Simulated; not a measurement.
# Pa, r2SCAN: a self-consistent calculation at fixed positions

Program: an electronic-structure code (development build), plane waves with its own PAW datasets. The cell matches entry 2310022 of the Crystallography Open Database, at 1.004 times its volume per atom.

## Input

Lengths are in Å, energies in eV and positions fractional. Keys for the starting density, mixing and convergence are left out.

```yaml
crystal:
  lattice:
    - [-1.965016, 1.965016, 1.621076]
    - [1.965016, -1.965016, 1.621076]
    - [1.965016, 1.965016, -1.621076]
  atoms:
    - { symbol: Pa, position: [0.0, 0.0, 0.0] }
kpoints:
  mp_grid: { grid: [7, 7, 6], shift: [0.5, 0.5, 0.0] }
magnetization:
  spin_polarized: false
scf:
  occupations: { method: cold, width: 0.0114 }
  lower_state_search: "off"
hamiltonian:
  pseudopotentials: { kind: paw }
  xc: r2scan
basis:
  ecutwfc: 500
```

## Result

- Free energy: -13657.5612 eV per cell, -13657.5612 eV per atom (its zero depends on the PAW datasets)
- Energy extrapolated to zero smearing: -13657.5612 eV per cell
- Valence electrons: 13
- k-points at the start of the run: 88
- Spin: not polarised

Electrons near each atom are the smooth valence density's integral over a sphere (radii in Å: Pa 1.40). The spheres may overlap, only waves up to 11 Å⁻¹ are summed, and the values aren't ionic charges.

| Atom | Electrons |
|---|---|
| Pa 1 | 9.98 |

Long-wave Fourier components of the smooth valence density, as its integral over the cell times exp(-iG·r), in electrons:

| h k l | d, Å | Re | Im |
|---|---|---|---|
| 0 0 1 | 2.779 | 3.96 | 0.00 |
| 1 -1 0 | 2.779 | 3.95 | 0.00 |
| 1 0 0 | 2.501 | 3.07 | 0.00 |
| 0 1 0 | 2.501 | 3.07 | 0.00 |
| 0 1 -1 | 2.501 | 3.07 | 0.00 |
| 1 0 -1 | 2.501 | 3.07 | 0.00 |
| 1 -1 1 | 1.965 | 1.45 | 0.00 |
| 1 -1 -1 | 1.965 | 1.45 | 0.00 |
| 1 1 -1 | 1.621 | 0.56 | 0.00 |
| 0 1 1 | 1.545 | 0.34 | 0.00 |
| 0 1 -2 | 1.545 | 0.34 | 0.00 |
| 1 0 1 | 1.545 | 0.34 | 0.00 |
| 1 0 -2 | 1.545 | 0.34 | 0.00 |
| 1 -2 0 | 1.545 | 0.34 | 0.00 |

This state isn't known to be the ground state.
